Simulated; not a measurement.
# Ge8Y8Au8P, PBE: a self-consistent calculation at fixed positions

Program: an electronic-structure code (development build), plane waves with its own PAW datasets. The cell is a crystal's, with a point defect. It was generated, and needn't be a real material.

## Input

Lengths are in Å, energies in eV and positions fractional. Keys for the starting density, mixing and convergence are left out.

```yaml
crystal:
  lattice:
    - [4.278461, 7.199556, 0.109319]
    - [-4.346333, 7.238742, 0.011363]
    - [0.077898, 0.055408, 7.189854]
  atoms:
    - { symbol: Ge, position: [0.341496, 0.312645, 0.465074] }
    - { symbol: Ge, position: [0.315022, 0.854509, 0.467304] }
    - { symbol: Ge, position: [0.816485, 0.365636, 0.464709] }
    - { symbol: Ge, position: [0.828494, 0.826806, 0.486878] }
    - { symbol: Ge, position: [0.185157, 0.179683, 0.952972] }
    - { symbol: Ge, position: [0.168196, 0.65591, 0.973772] }
    - { symbol: Ge, position: [0.650041, 0.175692, 0.974036] }
    - { symbol: Ge, position: [0.666525, 0.671205, 0.973265] }
    - { symbol: "Y", position: [0.996611, 0.025532, 0.235625] }
    - { symbol: "Y", position: [0.005904, 0.515387, 0.231155] }
    - { symbol: "Y", position: [0.506614, 0.011255, 0.251021] }
    - { symbol: "Y", position: [0.483763, 0.493951, 0.257978] }
    - { symbol: "Y", position: [0.001759, 0.993298, 0.733079] }
    - { symbol: "Y", position: [0.997998, 0.500426, 0.721916] }
    - { symbol: "Y", position: [0.531947, 0.994076, 0.772963] }
    - { symbol: "Y", position: [0.493588, 0.50633, 0.773863] }
    - { symbol: Au, position: [0.338095, 0.343873, 0.067773] }
    - { symbol: Au, position: [0.323537, 0.820759, 0.083494] }
    - { symbol: Au, position: [0.855234, 0.307493, 0.039628] }
    - { symbol: Au, position: [0.836369, 0.839869, 0.078403] }
    - { symbol: Au, position: [0.172381, 0.189977, 0.573071] }
    - { symbol: Au, position: [0.163901, 0.653096, 0.582323] }
    - { symbol: Au, position: [0.676392, 0.146427, 0.551757] }
    - { symbol: Au, position: [0.672715, 0.679319, 0.569533] }
    - { symbol: P, position: [0.676475, 0.152183, 0.208446] }
kpoints:
  mp_grid: { grid: [3, 3, 3], shift: [0.5, 0.0, 0.0] }
magnetization:
  spin_polarized: false
scf:
  occupations: { method: fermi_dirac }
  lower_state_search: "off"
hamiltonian:
  pseudopotentials: { kind: paw }
  xc: pbe
basis:
  ecutwfc: 420
```

## Result

- Free energy: -171100.4958 eV per cell, -6844.0198 eV per atom (its zero depends on the PAW datasets)
- Energy extrapolated to zero smearing: -171100.3850 eV per cell
- Valence electrons: 357
- k-points at the start of the run: 14
- Spin: not polarised

Electrons near each atom are the smooth valence density's integral over a sphere (radii in Å: Ge 1.40, Y 1.40, Au 1.40, P 1.39). The spheres may overlap, only waves up to 11 Å⁻¹ are summed, and the values aren't ionic charges.

| Atom | Electrons |
|---|---|
| Ge 1 | 13.56 |
| Ge 2 | 13.13 |
| Ge 3 | 13.20 |
| Ge 4 | 13.58 |
| Ge 5 | 13.26 |
| Ge 6 | 13.45 |
| Ge 7 | 14.46 |
| Ge 8 | 13.19 |
| Y 9 | 9.41 |
| Y 10 | 9.12 |
| Y 11 | 9.43 |
| Y 12 | 9.25 |
| Y 13 | 9.07 |
| Y 14 | 9.35 |
| Y 15 | 9.18 |
| Y 16 | 9.03 |
| Au 17 | 18.45 |
| Au 18 | 18.14 |
| Au 19 | 18.19 |
| Au 20 | 18.31 |
| Au 21 | 18.29 |
| Au 22 | 18.25 |
| Au 23 | 18.34 |
| Au 24 | 18.29 |
| P 25 | 6.87 |

Long-wave Fourier components of the smooth valence density, as its integral over the cell times exp(-iG·r), in electrons:

| h k l | d, Å | Re | Im |
|---|---|---|---|
| 0 1 0 | 7.434 | 1.22 | -5.34 |
| 1 0 0 | 7.372 | -1.07 | 2.54 |
| 1 1 0 | 7.218 | -6.58 | 15.5 |
| 0 0 1 | 7.188 | 2.55 | -2.79 |
| 1 0 1 | 5.218 | -1.37 | 2.65 |
| 0 1 -1 | 5.196 | 1.25 | 1.93 |
| 0 1 1 | 5.139 | -4.46 | -8.03 |
| 1 1 1 | 5.135 | 15.1 | -4.66 |
| 1 0 -1 | 5.077 | -3.14 | -8.40 |
| 1 1 -1 | 5.053 | 5.15 | 10.0 |
| 1 -1 0 | 4.311 | -1.49 | 5.56 |
| 1 2 0 | 4.219 | 3.84 | 3.62 |
| 2 1 0 | 4.185 | -2.30 | -7.84 |
| 1 -1 1 | 3.734 | -4.11 | 11.3 |

This state isn't known to be the ground state.
